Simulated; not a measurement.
# K2Hg7P6, PBE: a self-consistent calculation at fixed positions

Program: an electronic-structure code (development build), plane waves with its own PAW datasets. The cell is a crystal's, with a point defect. It was generated, and needn't be a real material.

## Input

Lengths are in Å, energies in eV and positions fractional. Keys for the starting density, mixing and convergence are left out.

```yaml
crystal:
  lattice:
    - [6.539115, 3.704431, -0.006119]
    - [-2.202653, 3.744178, -0.012454]
    - [2.188286, 1.200806, 11.862037]
  atoms:
    - { symbol: K, position: [0.994525, 0.458017, 0.499363] }
    - { symbol: K, position: [0.500471, 0.959202, 0.471953] }
    - { symbol: Hg, position: [0.397911, 0.507549, 0.286365] }
    - { symbol: Hg, position: [0.929665, 0.976876, 0.299655] }
    - { symbol: Hg, position: [0.053825, 0.035211, 0.725109] }
    - { symbol: Hg, position: [0.617999, 0.502144, 0.716597] }
    - { symbol: Hg, position: [0.767735, 0.972529, 0.893998] }
    - { symbol: Hg, position: [0.305282, 0.112006, 0.097809] }
    - { symbol: Hg, position: [0.742835, 0.545328, 0.096779] }
    - { symbol: P, position: [0.300734, 0.509623, 0.675023] }
    - { symbol: P, position: [0.777763, 0.028915, 0.688141] }
    - { symbol: P, position: [0.200956, 0.043878, 0.321064] }
    - { symbol: P, position: [0.704567, 0.434769, 0.295303] }
    - { symbol: P, position: [0.048367, 0.961613, 0.011532] }
    - { symbol: P, position: [0.444786, 0.536544, 0.999985] }
kpoints:
  mp_grid: { grid: [3, 4, 2], shift: [0.5, 0.5, 0.5] }
magnetization:
  spin_polarized: true
scf:
  occupations: { method: fermi_dirac, width: 0.0429 }
hamiltonian:
  pseudopotentials: { kind: paw }
  xc: pbe
total_charge: -1
basis:
  ecutwfc: 420
```

## Result

- Free energy: -104289.2824 eV per cell, -6952.6188 eV per atom (its zero depends on the PAW datasets)
- Energy extrapolated to zero smearing: -104289.2678 eV per cell
- Valence electrons: 189
- k-points at the start of the run: 12
- Spin: collinear, with every site's spin moment under 0.01 μB

Electrons near each atom are the smooth valence density's integral over a sphere (radii in Å: K 1.40, Hg 1.40, P 1.39). The spheres may overlap, only waves up to 11 Å⁻¹ are summed, and the values aren't ionic charges.

| Atom | Electrons |
|---|---|
| K 1 | 7.90 |
| K 2 | 7.90 |
| Hg 3 | 18.78 |
| Hg 4 | 18.86 |
| Hg 5 | 18.80 |
| Hg 6 | 18.74 |
| Hg 7 | 18.63 |
| Hg 8 | 18.79 |
| Hg 9 | 18.63 |
| P 10 | 4.28 |
| P 11 | 4.99 |
| P 12 | 5.03 |
| P 13 | 4.67 |
| P 14 | 4.20 |
| P 15 | 4.36 |

Long-wave Fourier components of the smooth valence density, as its integral over the cell times exp(-iG·r), in electrons:

| h k l | d, Å | Re | Im |
|---|---|---|---|
| 0 0 1 | 11.864 | 14.7 | -11.5 |
| 1 0 0 | 7.355 | 0.14 | 20.0 |
| 1 0 1 | 6.918 | -25.3 | 19.6 |
| 0 0 2 | 5.932 | -35.0 | -9.14 |
| 1 0 -1 | 5.746 | 13.5 | 3.31 |
| 1 0 2 | 5.163 | -16.7 | 8.24 |
| 0 1 0 | 4.343 | 11.8 | -4.31 |
| 1 0 -2 | 4.214 | 6.30 | -8.54 |
| 0 1 -1 | 4.086 | 8.90 | -10.6 |
| 0 1 1 | 4.071 | 8.66 | 9.38 |
| 0 0 3 | 3.955 | 27.5 | -23.2 |
| 1 0 3 | 3.825 | -3.18 | -1.09 |
| 1 -1 0 | 3.764 | 59.1 | -7.95 |
| 2 0 1 | 3.736 | 2.77 | 10.9 |

This state isn't known to be the ground state.
